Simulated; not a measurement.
# Sr4N2Br2, HSE06: a self-consistent calculation at fixed positions

Program: an electronic-structure code (development build), plane waves with its own PAW datasets. The cell is a known structure type with other elements put in, at an estimated volume, with no exact symmetry. It was generated, and needn't be a real material.

## Input

Lengths are in Å, energies in eV and positions fractional. Keys for the starting density, mixing and convergence are left out.

```yaml
crystal:
  lattice:
    - [6.02421759, 3.42940819, -0.05489476]
    - [-2.01388236, 3.43947146, 0.02867844]
    - [-0.0744476, -2.27465919, 7.29414215]
  atoms:
    - { symbol: Sr, position: [0.127275, 0.345875, 0.68289] }
    - { symbol: Sr, position: [0.609953, 0.861135, 0.697496] }
    - { symbol: Sr, position: [0.401078, 0.171278, 0.30145] }
    - { symbol: Sr, position: [0.906125, 0.657622, 0.286374] }
    - { symbol: "N", position: [0.240261, 0.759255, 0.510006] }
    - { symbol: "N", position: [0.750151, 0.276042, 0.518667] }
    - { symbol: Br, position: [0.996751, 0.034128, 0.997337] }
    - { symbol: Br, position: [0.498527, 0.527977, 0.0178] }
kpoints:
  mp_grid: { grid: [2, 3, 2], shift: [0, 0, 0] }
magnetization:
  spin_polarized: false
scf:
  occupations: { method: fermi_dirac }
hamiltonian:
  pseudopotentials: { kind: paw }
  xc: hse06
basis:
  ecutwfc: 420
```

## Result

The hybrid ran on the mesh above. Its free energy and density were then corrected to a 3×5×3 mesh, by adding the change that a PBE run showed between the two meshes.

- Free energy: -20534.7274 eV per cell, -2566.8409 eV per atom (its zero depends on the PAW datasets)
- Valence electrons: 64
- k-points at the start of the run: 8
- Spin: not polarised

Electrons near each atom are the smooth valence density's integral over a sphere (radii in Å: Sr 1.40, N 1.02, Br 1.40). The spheres may overlap, only waves up to 11 Å⁻¹ are summed, and the values aren't ionic charges.

| Atom | Electrons |
|---|---|
| Sr 1 | 8.10 |
| Sr 2 | 8.07 |
| Sr 3 | 8.06 |
| Sr 4 | 8.05 |
| N 5 | 4.66 |
| N 6 | 4.60 |
| Br 7 | 6.18 |
| Br 8 | 6.19 |

Long-wave Fourier components of the smooth valence density, as the integral over the cell of the density times exp(-iG·r), in electrons:

| h k l | d, Å | Re | Im |
|---|---|---|---|
| 0 0 1 | 7.298 | -8.81 | -0.18 |
| 1 0 0 | 6.829 | -0.13 | -0.77 |
| 1 0 -1 | 5.477 | -0.03 | 1.40 |
| 1 0 1 | 4.608 | 0.01 | 0.84 |
| 0 1 0 | 3.858 | -0.47 | -0.71 |
| 0 1 -1 | 3.830 | 0.06 | -0.69 |
| 0 0 2 | 3.649 | -1.98 | -4.08 |
| 1 0 -2 | 3.476 | 0.41 | -0.32 |
| 1 -1 0 | 3.441 | 0.84 | 0.33 |
| 2 0 0 | 3.414 | 3.75 | -0.88 |
| 1 1 -1 | 3.393 | -0.47 | -1.11 |
| 2 0 -1 | 3.319 | -5.63 | 5.57 |
| 1 -1 1 | 3.291 | -5.64 | 0.76 |
| 1 1 0 | 3.283 | -5.22 | 0.63 |

This state isn't known to be the ground state.
